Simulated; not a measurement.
# Na4Zn2Sb2O8, r2SCAN: a self-consistent calculation at fixed positions

Program: an electronic-structure code (development build), plane waves with its own PAW datasets. The cell is a known structure type with other elements put in, then strained and with its atoms displaced. It was generated, and needn't be a real material.

## Input

Lengths are in Å, energies in eV and positions fractional. Keys for the starting density, mixing and convergence are left out.

```yaml
crystal:
  lattice:
    - [7.369912, -0.090401, 0.114329]
    - [-0.070054, 5.761413, -0.232916]
    - [0.075733, -0.224234, 5.439438]
  atoms:
    - { symbol: Na, position: [0.73997, 0.706617, 0.994856] }
    - { symbol: Na, position: [0.247921, 0.306612, 0.493249] }
    - { symbol: Na, position: [0.505561, 0.178999, 0.994069] }
    - { symbol: Na, position: [0.013635, 0.835029, 0.498763] }
    - { symbol: Zn, position: [0.00081, 0.188143, 0.998913] }
    - { symbol: Zn, position: [0.501266, 0.804691, 0.488272] }
    - { symbol: Sb, position: [0.24476, 0.692933, 0.011837] }
    - { symbol: Sb, position: [0.754797, 0.316142, 0.503824] }
    - { symbol: O, position: [0.718783, 0.596411, 0.441319] }
    - { symbol: O, position: [0.233087, 0.389645, 0.925823] }
    - { symbol: O, position: [0.559248, 0.158081, 0.434154] }
    - { symbol: O, position: [0.058649, 0.837258, 0.936473] }
    - { symbol: O, position: [0.937699, 0.212606, 0.349603] }
    - { symbol: O, position: [0.436599, 0.782442, 0.85541] }
    - { symbol: O, position: [0.282451, 0.697208, 0.313564] }
    - { symbol: O, position: [0.779798, 0.311996, 0.796323] }
kpoints:
  mp_grid: { grid: [3, 3, 4], shift: [0.0, 0.0, 0.0] }
magnetization:
  spin_polarized: false
scf:
  occupations: { method: gaussian, width: 0.0113 }
  lower_state_search: "off"
hamiltonian:
  pseudopotentials: { kind: paw }
  xc: r2scan
basis:
  ecutwfc: 500
```

## Result

- Free energy: -30147.1399 eV per cell, -1884.1962 eV per atom (its zero depends on the PAW datasets)
- Energy extrapolated to zero smearing: -30147.1397 eV per cell
- Valence electrons: 138
- k-points at the start of the run: 19
- Spin: not polarised

Electrons near each atom are the smooth valence density's integral over a sphere (radii in Å: Na 1.40, Zn 1.40, Sb 1.40, O 0.95). The spheres may overlap, only waves up to 11 Å⁻¹ are summed, and the values aren't ionic charges.

| Atom | Electrons |
|---|---|
| Na 1 | 8.28 |
| Na 2 | 8.29 |
| Na 3 | 8.34 |
| Na 4 | 8.35 |
| Zn 5 | 11.42 |
| Zn 6 | 11.49 |
| Sb 7 | 15.93 |
| Sb 8 | 16.52 |
| O 9 | 5.92 |
| O 10 | 5.86 |
| O 11 | 5.90 |
| O 12 | 5.92 |
| O 13 | 6.00 |
| O 14 | 5.92 |
| O 15 | 5.99 |
| O 16 | 6.04 |

Long-wave Fourier components of the smooth valence density, as its integral over the cell times exp(-iG·r), in electrons:

| h k l | d, Å | Re | Im |
|---|---|---|---|
| 1 0 0 | 7.366 | -0.21 | -0.48 |
| 0 1 0 | 5.746 | -3.71 | 0.12 |
| 0 0 1 | 5.424 | -0.56 | -0.58 |
| 1 -1 0 | 4.581 | -16.7 | 9.27 |
| 1 1 0 | 4.481 | 19.0 | -10.4 |
| 1 0 1 | 4.427 | 7.15 | -19.5 |
| 1 0 -1 | 4.311 | 11.8 | -17.4 |
| 0 1 -1 | 4.114 | -0.30 | 8.82 |
| 0 1 1 | 3.794 | 2.86 | 6.82 |
| 2 0 0 | 3.683 | -6.01 | -1.87 |
| 1 -1 1 | 3.651 | 5.92 | 6.42 |
| 1 1 -1 | 3.536 | -0.07 | 9.42 |
| 1 1 1 | 3.379 | 2.21 | 6.43 |
| 1 -1 -1 | 3.367 | -0.09 | 5.83 |

This state isn't known to be the ground state.
